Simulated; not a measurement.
# Eu2Pt4, PBE0: a self-consistent calculation at fixed positions

Program: an electronic-structure code (development build), plane waves with its own PAW datasets. The cell matches entry 1524316 of the Crystallography Open Database, at 1.038 times its volume per atom.

## Input

Lengths are in Å, energies in eV and positions fractional. Keys for the starting density, mixing and convergence are left out.

```yaml
crystal:
  lattice:
    - [0.0, 3.91354479, 3.91354479]
    - [3.91354479, 0.0, 3.91354479]
    - [3.91354479, 3.91354479, 0.0]
  atoms:
    - { symbol: Eu, position: [0.0, 0.0, 0.0], spin: 7.0 }
    - { symbol: Eu, position: [0.25, 0.25, 0.25], spin: 7.0 }
    - { symbol: Pt, position: [0.625, 0.625, 0.625] }
    - { symbol: Pt, position: [0.125, 0.625, 0.625] }
    - { symbol: Pt, position: [0.625, 0.625, 0.125] }
    - { symbol: Pt, position: [0.625, 0.125, 0.625] }
kpoints:
  mp_grid: { grid: [2, 2, 2], shift: [0, 0, 0] }
magnetization:
  spin_polarized: true
scf:
  occupations: { method: fermi_dirac }
hamiltonian:
  pseudopotentials: { kind: paw }
  xc: pbe0
basis:
  ecutwfc: 420
```

## Result

The hybrid ran on the mesh above. Its free energy and density were then corrected to a 4×4×4 mesh, by adding the change that a PBE run showed between the two meshes.

- Free energy: -67630.0516 eV per cell, -11271.6753 eV per atom (its zero depends on the PAW datasets)
- Valence electrons: 106
- k-points at the start of the run: 3
- Spin: collinear
- Total spin moment of the cell: about 13.1 μB

Electrons near each atom are the smooth valence density's integral over a sphere (radii in Å: Eu 1.40, Pt 1.40). The spheres may overlap, only waves up to 11 Å⁻¹ are summed, and the values aren't ionic charges. The spin moments are the program's own, from other spheres that don't overlap.

| Atom | Electrons | Spin moment, μB |
|---|---|---|
| Eu 1 | 14.89 | 7.00 |
| Eu 2 | 14.89 | 7.00 |
| Pt 3 | 17.04 | -0.28 |
| Pt 4 | 17.04 | -0.28 |
| Pt 5 | 17.04 | -0.28 |
| Pt 6 | 17.04 | -0.28 |

Long-wave Fourier components of the smooth valence density, as its integral over the cell times exp(-iG·r), in electrons:

| h k l | d, Å | Re | Im |
|---|---|---|---|
| 0 0 1 | 4.519 | -7.41 | 7.41 |
| 0 1 0 | 4.519 | -7.41 | 7.41 |
| 1 0 0 | 4.519 | -7.41 | 7.41 |
| 1 1 1 | 4.519 | -7.41 | -7.41 |
| 0 1 -1 | 2.767 | 18.0 | 0.00 |
| 1 0 -1 | 2.767 | 18.0 | 0.00 |
| 1 1 2 | 2.767 | 18.0 | 0.00 |
| 1 -1 0 | 2.767 | 18.0 | 0.00 |
| 1 2 1 | 2.767 | 18.0 | 0.00 |
| 2 1 1 | 2.767 | 18.0 | 0.00 |
| 0 1 2 | 2.360 | 19.4 | 19.4 |
| 0 2 1 | 2.360 | 19.4 | 19.4 |
| 1 0 2 | 2.360 | 19.4 | 19.4 |
| 1 1 -1 | 2.360 | 19.4 | -19.4 |

A later search on this cell and these settings reached a lower state, so the state above isn't the ground state.
